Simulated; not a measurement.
# I2S6, a composed functional: a self-consistent calculation at fixed positions

Program: an electronic-structure code (development build), plane waves with its own PAW datasets. The cell is a known structure type with other elements put in, at an estimated volume. It was generated, and needn't be a real material.

## Input

Lengths are in Å, energies in eV and positions fractional. Keys for the starting density, mixing and convergence are left out.

```yaml
crystal:
  lattice:
    - [5.170871, 0.0, 0.0]
    - [0.834834, 5.326284, 0.0]
    - [1.61058, 2.267305, 7.449356]
  atoms:
    - { symbol: I, position: [0.18252, 0.5015, 0.18682] }
    - { symbol: I, position: [0.81748, 0.4985, 0.81318] }
    - { symbol: S, position: [0.86782, 0.2046, 0.14231] }
    - { symbol: S, position: [0.13218, 0.7954, 0.85769] }
    - { symbol: S, position: [0.21597, 0.22789, 0.46191] }
    - { symbol: S, position: [0.78403, 0.77211, 0.53809] }
    - { symbol: S, position: [0.45999, 0.77374, 0.20641] }
    - { symbol: S, position: [0.54001, 0.22626, 0.79359] }
kpoints:
  mp_grid: { grid: [4, 4, 3], shift: [0.5, 0.0, 0.5] }
magnetization:
  spin_polarized: false
scf:
  occupations: { method: gaussian, width: 0.042 }
  lower_state_search: "off"
hamiltonian:
  pseudopotentials: { kind: paw }
  xc: { exchange: r2scan, correlation: pbesol }
basis:
  ecutwfc: 500
```

## Result

- Free energy: -20516.0885 eV per cell, -2564.5111 eV per atom (its zero depends on the PAW datasets)
- Energy extrapolated to zero smearing: -20516.0837 eV per cell
- Valence electrons: 70
- k-points at the start of the run: 24
- Spin: not polarised

Electrons near each atom are the smooth valence density's integral over a sphere (radii in Å: I 1.40, S 1.32). The spheres may overlap, only waves up to 11 Å⁻¹ are summed, and the values aren't ionic charges.

| Atom | Electrons |
|---|---|
| I 1 | 15.21 |
| I 2 | 15.21 |
| S 3 | 5.13 |
| S 4 | 5.13 |
| S 5 | 5.21 |
| S 6 | 5.21 |
| S 7 | 5.21 |
| S 8 | 5.21 |

Long-wave Fourier components of the smooth valence density, as its integral over the cell times exp(-iG·r), in electrons:

| h k l | d, Å | Re | Im |
|---|---|---|---|
| 0 0 1 | 7.449 | 10.9 | 0.00 |
| 0 1 0 | 5.096 | -22.1 | 0.00 |
| 1 0 0 | 5.039 | 10.4 | 0.00 |
| 0 1 1 | 4.927 | -9.65 | 0.00 |
| 1 0 1 | 4.534 | -17.1 | 0.00 |
| 1 1 1 | 3.948 | 17.2 | 0.00 |
| 1 0 -1 | 3.888 | 22.9 | 0.00 |
| 1 1 0 | 3.773 | -8.78 | 0.00 |
| 0 1 -1 | 3.730 | -8.22 | 0.00 |
| 0 0 2 | 3.725 | -17.4 | 0.00 |
| 0 1 2 | 3.538 | 15.8 | 0.00 |
| 1 -1 0 | 3.419 | -8.65 | 0.00 |
| 1 0 2 | 3.262 | -8.66 | 0.00 |
| 1 1 2 | 3.259 | 8.64 | 0.00 |

This state isn't known to be the ground state.
